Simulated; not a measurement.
# NbCrF6, PBE +U: a self-consistent calculation at fixed positions

Program: an electronic-structure code (development build), plane waves with its own PAW datasets. The cell is strained, with displaced atoms. It was generated, and needn't be a real material.

## Input

Lengths are in Å, energies in eV and positions fractional. Keys for the starting density, mixing and convergence are left out.

```yaml
crystal:
  lattice:
    - [0.010069, 5.511555, 0.008594]
    - [5.451034, 0.010069, 0.006953]
    - [2.725247, 2.754256, -4.167125]
  atoms:
    - { symbol: Nb, position: [0.001309, 0.982811, 0.017709], spin: 1.0 }
    - { symbol: Cr, position: [0.515771, 0.52826, 0.99558], spin: -3.0 }
    - { symbol: F, position: [0.268912, 0.245156, 0.987941], spin: 0.0 }
    - { symbol: F, position: [0.240022, 0.727341, 0.006485], spin: 0.0 }
    - { symbol: F, position: [0.786373, 0.743504, 0.973363], spin: 0.0 }
    - { symbol: F, position: [0.755428, 0.23108, 0.011203], spin: 0.0 }
    - { symbol: F, position: [0.241764, 0.230886, 0.565859], spin: 0.0 }
    - { symbol: F, position: [0.789852, 0.812704, 0.426229], spin: 0.0 }
kpoints:
  mp_grid: { grid: [4, 4, 4], shift: [0.5, 0.0, 0.0] }
magnetization:
  spin_polarized: true
scf:
  occupations: { method: fermi_dirac }
hamiltonian:
  pseudopotentials: { kind: paw }
  xc: pbe
  hubbard:
    projectors: all-electron-ortho-atomic
    sites:
      - { species: Cr, l: d, u_eff: 1.31 }
      - { species: F, l: p, u_eff: 0.0 }
    v: [{ species: [Cr, F], l: [d, p], v: 0.68, r_cut: 2.182 }]
basis:
  ecutwfc: 420
```

## Result

- Free energy: -12783.3373 eV per cell, -1597.9172 eV per atom (its zero depends on the PAW datasets)
- Energy extrapolated to zero smearing: -12783.3119 eV per cell
- Valence electrons: 69
- k-points at the start of the run: 32
- Spin: collinear
- Total spin moment of the cell: about -3.1 μB

Electrons near each atom are the smooth valence density's integral over a sphere (radii in Å: Nb 1.40, Cr 1.40, F 0.96). The spheres may overlap, only waves up to 11 Å⁻¹ are summed, and the values aren't ionic charges. The spin moments are the program's own, from other spheres that don't overlap.

| Atom | Electrons | Spin moment, μB |
|---|---|---|
| Nb 1 | 12.94 | 0.30 |
| Cr 2 | 13.71 | -2.83 |
| F 3 | 6.77 | 0.02 |
| F 4 | 6.83 | 0.00 |
| F 5 | 6.83 | -0.01 |
| F 6 | 6.79 | 0.03 |
| F 7 | 6.77 | -0.03 |
| F 8 | 6.87 | -0.03 |

Long-wave Fourier components of the smooth valence density, as its integral over the cell times exp(-iG·r), in electrons:

| h k l | d, Å | Re | Im |
|---|---|---|---|
| 1 0 0 | 4.606 | 1.15 | 0.66 |
| 1 0 1 | 4.593 | 2.37 | -0.53 |
| 0 1 0 | 4.570 | 0.99 | 2.38 |
| 0 1 1 | 4.559 | -0.68 | 1.28 |
| 0 0 1 | 4.175 | 33.2 | -0.10 |
| 1 1 1 | 3.883 | 30.4 | -4.01 |
| 1 -1 0 | 3.869 | 30.7 | -0.77 |
| 1 1 0 | 2.849 | 5.50 | 3.44 |
| 1 -1 -1 | 2.838 | 4.72 | -2.48 |
| 1 1 2 | 2.837 | 5.79 | -1.78 |
| 1 -1 1 | 2.837 | 6.17 | -0.12 |
| 2 0 1 | 2.756 | 4.45 | -1.47 |
| 0 2 1 | 2.725 | 4.04 | -8.92 |
| 1 0 -1 | 2.488 | -6.83 | 2.07 |

This state isn't known to be the ground state.
